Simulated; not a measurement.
# Ga2B2O6, r2SCAN: a self-consistent calculation at fixed positions

Program: an electronic-structure code (development build), plane waves with its own PAW datasets. The cell matches entry 1520321 of the Crystallography Open Database, at 1.043 times its volume per atom.

## Input

Lengths are in Å, energies in eV and positions fractional. Keys for the starting density, mixing and convergence are left out.

```yaml
crystal:
  lattice:
    - [2.315544, 4.010634, 0.0]
    - [-2.315544, 4.010634, 0.0]
    - [0.0, -2.673756, 4.792936]
  atoms:
    - { symbol: Ga, position: [0.0, 0.0, 0.0] }
    - { symbol: Ga, position: [0.5, 0.5, 0.5] }
    - { symbol: B, position: [0.25, 0.25, 0.75] }
    - { symbol: B, position: [0.75, 0.75, 0.25] }
    - { symbol: O, position: [0.55201, 0.25, 0.75] }
    - { symbol: O, position: [0.94799, 0.55201, 0.75] }
    - { symbol: O, position: [0.25, 0.94799, 0.75] }
    - { symbol: O, position: [0.44799, 0.75, 0.25] }
    - { symbol: O, position: [0.05201, 0.44799, 0.25] }
    - { symbol: O, position: [0.75, 0.05201, 0.25] }
kpoints:
  mp_grid: { grid: [5, 5, 4], shift: [0.5, 0.5, 0.5] }
magnetization:
  spin_polarized: false
scf:
  occupations: { method: gaussian, width: 0.0528 }
  lower_state_search: "off"
hamiltonian:
  pseudopotentials: { kind: paw }
  xc: r2scan
basis:
  ecutwfc: 500
```

## Result

- Free energy: -11312.8629 eV per cell, -1131.2863 eV per atom (its zero depends on the PAW datasets)
- Energy extrapolated to zero smearing: -11312.8629 eV per cell
- Valence electrons: 68
- k-points at the start of the run: 30
- Spin: not polarised

Electrons near each atom are the smooth valence density's integral over a sphere (radii in Å: Ga 1.40, B 1.15, O 0.95). The spheres may overlap, only waves up to 11 Å⁻¹ are summed, and the values aren't ionic charges.

| Atom | Electrons |
|---|---|
| Ga 1 | 12.50 |
| Ga 2 | 12.50 |
| B 3 | 5.02 |
| B 4 | 5.02 |
| O 5 | 5.94 |
| O 6 | 5.94 |
| O 7 | 5.94 |
| O 8 | 5.94 |
| O 9 | 5.94 |
| O 10 | 5.94 |

Long-wave Fourier components of the smooth valence density, as its integral over the cell times exp(-iG·r), in electrons:

| h k l | d, Å | Re | Im |
|---|---|---|---|
| 1 1 0 | 3.502 | 12.9 | 0.00 |
| 0 1 -1 | 3.502 | 12.9 | 0.00 |
| 1 0 -1 | 3.502 | 12.9 | 0.00 |
| 1 1 -2 | 2.677 | 21.7 | 0.00 |
| 0 1 1 | 2.677 | 21.7 | 0.00 |
| 1 0 1 | 2.677 | 21.7 | 0.00 |
| 0 0 2 | 2.397 | -8.54 | 0.00 |
| 1 2 -1 | 2.316 | 6.26 | 0.00 |
| 2 1 -1 | 2.316 | 6.26 | 0.00 |
| 1 -1 0 | 2.316 | 6.26 | 0.00 |
| 1 2 0 | 2.085 | 16.2 | 0.00 |
| 1 2 -2 | 2.085 | -16.2 | 0.00 |
| 2 1 0 | 2.085 | -16.2 | 0.00 |
| 2 1 -2 | 2.085 | 16.2 | 0.00 |

This state isn't known to be the ground state.
